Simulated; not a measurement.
# Ni2Dy2, PBE: a self-consistent calculation at fixed positions

Program: an electronic-structure code (development build), plane waves with its own PAW datasets. The cell is a known structure type with other elements put in, at an estimated volume. It was generated, and needn't be a real material.

## Input

Lengths are in Å, energies in eV and positions fractional. Keys for the starting density, mixing and convergence are left out.

```yaml
crystal:
  lattice:
    - [4.28394446, 0.0, 0.0]
    - [0.0, 4.28394446, 0.0]
    - [0.0, 0.0, 3.18757961]
  atoms:
    - { symbol: Ni, position: [0.0, 0.5, 0.5], spin: 2, spin_axis: [1.0, 0.0, 0.0] }
    - { symbol: Ni, position: [0.5, 0.0, 0.5], spin: 2, spin_axis: [1.0, 0.0, 0.0] }
    - { symbol: Dy, position: [0.0, 0.0, 0.0], spin: 5, spin_axis: [1.0, 0.0, 0.0] }
    - { symbol: Dy, position: [0.5, 0.5, 0.0], spin: 5, spin_axis: [1.0, 0.0, 0.0] }
kpoints:
  mp_grid: { grid: [4, 4, 6], shift: [0.5, 0.5, 0.0] }
magnetization:
  noncollinear: true
  spin_orbit: false
  spin_spiral: { q: [0.333333, 0.0, 0.0] }
scf:
  occupations: { method: methfessel_paxton, width: 0.2708 }
hamiltonian:
  pseudopotentials: { kind: paw }
  xc: pbe
basis:
  ecutwfc: 420
```

## Result

- Free energy: -32889.5253 eV per cell, -8222.3813 eV per atom (its zero depends on the PAW datasets)
- Energy extrapolated to zero smearing: -32889.5160 eV per cell
- Valence electrons: 76
- k-points at the start of the run: 16
- Spin: spinor wavefunctions

Electrons near each atom are the smooth valence density's integral over a sphere (radii in Å: Ni 1.38, Dy 1.40). The spheres may overlap, only waves up to 11 Å⁻¹ are summed, and the values aren't ionic charges. The spin moments are the program's own, under a smooth weight round each atom that overlaps its neighbours', so an atom can show some of a neighbour's spin and they needn't add up to the total. Each is in the spiral's frame at its atom.

| Atom | Electrons | Spin moment (x, y, z), μB |
|---|---|---|
| Ni 1 | 18.04 | 0.08, 0.00, 0.00 |
| Ni 2 | 18.04 | 0.08, 0.00, 0.00 |
| Dy 3 | 18.40 | 4.57, 0.00, 0.00 |
| Dy 4 | 18.40 | 4.57, 0.00, 0.00 |

Long-wave Fourier components of the smooth valence density, as the integral over the cell of the density times exp(-iG·r), in electrons:

| h k l | d, Å | Re | Im |
|---|---|---|---|
| 0 0 1 | 3.188 | -1.80 | 0.00 |
| 1 1 0 | 3.029 | -2.06 | 0.00 |
| 1 -1 0 | 3.029 | -2.06 | 0.00 |
| 1 1 1 | 2.196 | 41.5 | 0.00 |
| 1 1 -1 | 2.196 | 41.5 | 0.00 |
| 1 -1 1 | 2.196 | 41.5 | 0.00 |
| 1 -1 -1 | 2.196 | 41.5 | 0.00 |
| 0 2 0 | 2.142 | 40.6 | 0.00 |
| 2 0 0 | 2.142 | 40.6 | 0.00 |
| 0 2 1 | 1.778 | -4.11 | 0.00 |
| 0 2 -1 | 1.778 | -4.11 | 0.00 |
| 2 0 1 | 1.778 | -4.10 | 0.00 |
| 2 0 -1 | 1.778 | -4.10 | 0.00 |
| 0 0 2 | 1.594 | 28.8 | 0.00 |

A later search on this cell and these settings reached a state 15 meV per atom lower, so the state above isn't the ground state. An open f shell has many self-consistent states, and a run often ends in a higher one.
